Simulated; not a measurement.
# H4Cl4, a composed functional: a self-consistent calculation at fixed positions

Program: an electronic-structure code (development build), plane waves with its own PAW datasets. The cell is strained, with displaced atoms. It was generated, and needn't be a real material.

## Input

Lengths are in Å, energies in eV and positions fractional. Keys for the starting density, mixing and convergence are left out.

```yaml
crystal:
  lattice:
    - [-5.078779, 0.003336, -0.104793]
    - [0.003547, -5.521415, 0.011445]
    - [0.120804, -0.012408, 5.808776]
  atoms:
    - { symbol: H, position: [0.427173, 0.856078, 0.516735] }
    - { symbol: H, position: [0.929069, 0.827611, 0.991732] }
    - { symbol: H, position: [0.06556, 0.32792, 0.985444] }
    - { symbol: H, position: [0.567347, 0.308196, 0.508732] }
    - { symbol: Cl, position: [0.253705, 0.990199, 0.477298] }
    - { symbol: Cl, position: [0.735458, 0.014456, 0.996093] }
    - { symbol: Cl, position: [0.241374, 0.499509, 0.00577] }
    - { symbol: Cl, position: [0.744167, 0.493871, 0.496433] }
kpoints:
  mp_grid: { grid: [4, 3, 3], shift: [0.5, 0.0, 0.5] }
magnetization:
  spin_polarized: false
scf:
  occupations: { method: fermi_dirac }
  lower_state_search: "off"
hamiltonian:
  pseudopotentials: { kind: paw }
  xc: { exchange: { rpbe: 0.89, rpw86: 0.11 }, correlation: lyp }
basis:
  ecutwfc: 420
```

## Result

- Free energy: -4410.4636 eV per cell, -551.3079 eV per atom (its zero depends on the PAW datasets)
- Energy extrapolated to zero smearing: -4410.4636 eV per cell
- Valence electrons: 32
- k-points at the start of the run: 18
- Spin: not polarised

Electrons near each atom are the smooth valence density's integral over a sphere (radii in Å: H 0.66, Cl 1.28). The spheres may overlap, only waves up to 11 Å⁻¹ are summed, and the values aren't ionic charges.

| Atom | Electrons |
|---|---|
| H 1 | 0.95 |
| H 2 | 0.62 |
| H 3 | 0.75 |
| H 4 | 0.68 |
| Cl 5 | 6.45 |
| Cl 6 | 6.22 |
| Cl 7 | 6.32 |
| Cl 8 | 6.28 |

Long-wave Fourier components of the smooth valence density, as its integral over the cell times exp(-iG·r), in electrons:

| h k l | d, Å | Re | Im |
|---|---|---|---|
| 0 0 1 | 5.805 | 0.03 | -0.78 |
| 0 1 0 | 5.521 | 0.13 | -0.52 |
| 1 0 0 | 5.075 | -0.54 | -0.01 |
| 0 1 1 | 4.009 | -0.07 | -0.71 |
| 0 1 -1 | 3.992 | -0.18 | -0.20 |
| 1 0 -1 | 3.902 | 3.36 | -0.01 |
| 1 0 1 | 3.745 | 1.73 | 0.03 |
| 1 -1 0 | 3.739 | -1.62 | -0.14 |
| 1 1 0 | 3.734 | 0.09 | 0.02 |
| 1 -1 -1 | 3.192 | 1.13 | 15.6 |
| 1 1 -1 | 3.181 | -0.95 | 15.5 |
| 1 1 1 | 3.102 | -1.93 | 14.9 |
| 1 -1 1 | 3.097 | -0.07 | 15.1 |
| 0 0 2 | 2.902 | 14.9 | 0.95 |

This state isn't known to be the ground state.
